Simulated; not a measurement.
# CsCrSb2S7, a composed functional +U: a self-consistent calculation at fixed positions

Program: an electronic-structure code (development build), plane waves with its own PAW datasets. The cell is a known structure type with other elements put in, at an estimated volume. It was generated, and needn't be a real material.

## Input

Lengths are in Å, energies in eV and positions fractional. Keys for the starting density, mixing and convergence are left out.

```yaml
crystal:
  lattice:
    - [4.37363, 4.8623, 0.0]
    - [4.37363, -4.8623, 0.0]
    - [0.906143, 0.0, -6.816663]
  atoms:
    - { symbol: Cs, position: [0.89716, 0.10284, 0.0] }
    - { symbol: Cr, position: [0.48837, 0.51163, 0.5] }
    - { symbol: Sb, position: [0.94007, 0.66113, 0.5753] }
    - { symbol: Sb, position: [0.33887, 0.05993, 0.4247] }
    - { symbol: S, position: [0.67587, 0.64289, 0.7663] }
    - { symbol: S, position: [0.35711, 0.32413, 0.2337] }
    - { symbol: S, position: [0.84387, 0.52393, 0.3352] }
    - { symbol: S, position: [0.47607, 0.15613, 0.6648] }
    - { symbol: S, position: [0.17438, 0.54942, 0.7166] }
    - { symbol: S, position: [0.45058, 0.82562, 0.2834] }
    - { symbol: S, position: [0.0073, 0.9927, 0.5] }
kpoints:
  mp_grid: { grid: [3, 3, 3], shift: [0.5, 0.5, 0.5] }
magnetization:
  spin_polarized: false
scf:
  occupations: { method: fermi_dirac }
  lower_state_search: "off"
hamiltonian:
  pseudopotentials: { kind: paw }
  xc:
    exchange: { pbe: { weight: 1.0, kappa: 0.684, mu: 0.1605 } }
    correlation: lyp
  hubbard:
    projectors: all-electron-ortho-atomic
    sites: [{ species: Cr, l: d, u_eff: 5.32 }]
basis:
  ecutwfc: 420
```

## Result

- Free energy: -28042.8319 eV per cell, -2549.3484 eV per atom (its zero depends on the PAW datasets)
- Energy extrapolated to zero smearing: -28042.7654 eV per cell
- Valence electrons: 95
- k-points at the start of the run: 10
- Spin: not polarised

Electrons near each atom are the smooth valence density's integral over a sphere (radii in Å: Cs 1.40, Cr 1.40, Sb 1.40, S 1.32). The spheres may overlap, only waves up to 11 Å⁻¹ are summed, and the values aren't ionic charges.

| Atom | Electrons |
|---|---|
| Cs 1 | 6.67 |
| Cr 2 | 13.24 |
| Sb 3 | 14.43 |
| Sb 4 | 14.43 |
| S 5 | 5.64 |
| S 6 | 5.64 |
| S 7 | 5.64 |
| S 8 | 5.64 |
| S 9 | 5.67 |
| S 10 | 5.67 |
| S 11 | 5.78 |

Eigenvalues of the Hubbard occupation matrices (for one spin):

- Cr 2 3d: 0.08 0.23 0.29 0.81 0.98

Long-wave Fourier components of the smooth valence density, as its integral over the cell times exp(-iG·r), in electrons:

| h k l | d, Å | Re | Im |
|---|---|---|---|
| 0 0 1 | 6.817 | -40.5 | 0.00 |
| 0 1 0 | 6.472 | -7.05 | 5.30 |
| 1 0 0 | 6.472 | -7.05 | -5.30 |
| 0 1 1 | 4.942 | 0.91 | -17.9 |
| 1 0 1 | 4.942 | 0.91 | 17.9 |
| 1 -1 0 | 4.862 | 11.8 | -19.9 |
| 0 1 -1 | 4.479 | 15.5 | -0.15 |
| 1 0 -1 | 4.479 | 15.5 | 0.15 |
| 1 1 0 | 4.335 | -8.02 | 0.00 |
| 1 -1 1 | 3.958 | -6.25 | 24.0 |
| 1 -1 -1 | 3.958 | -6.25 | 24.0 |
| 1 1 1 | 3.898 | -3.23 | 0.00 |
| 1 1 -1 | 3.458 | 16.3 | 0.00 |
| 0 0 2 | 3.408 | 13.0 | 0.00 |

This state isn't known to be the ground state.
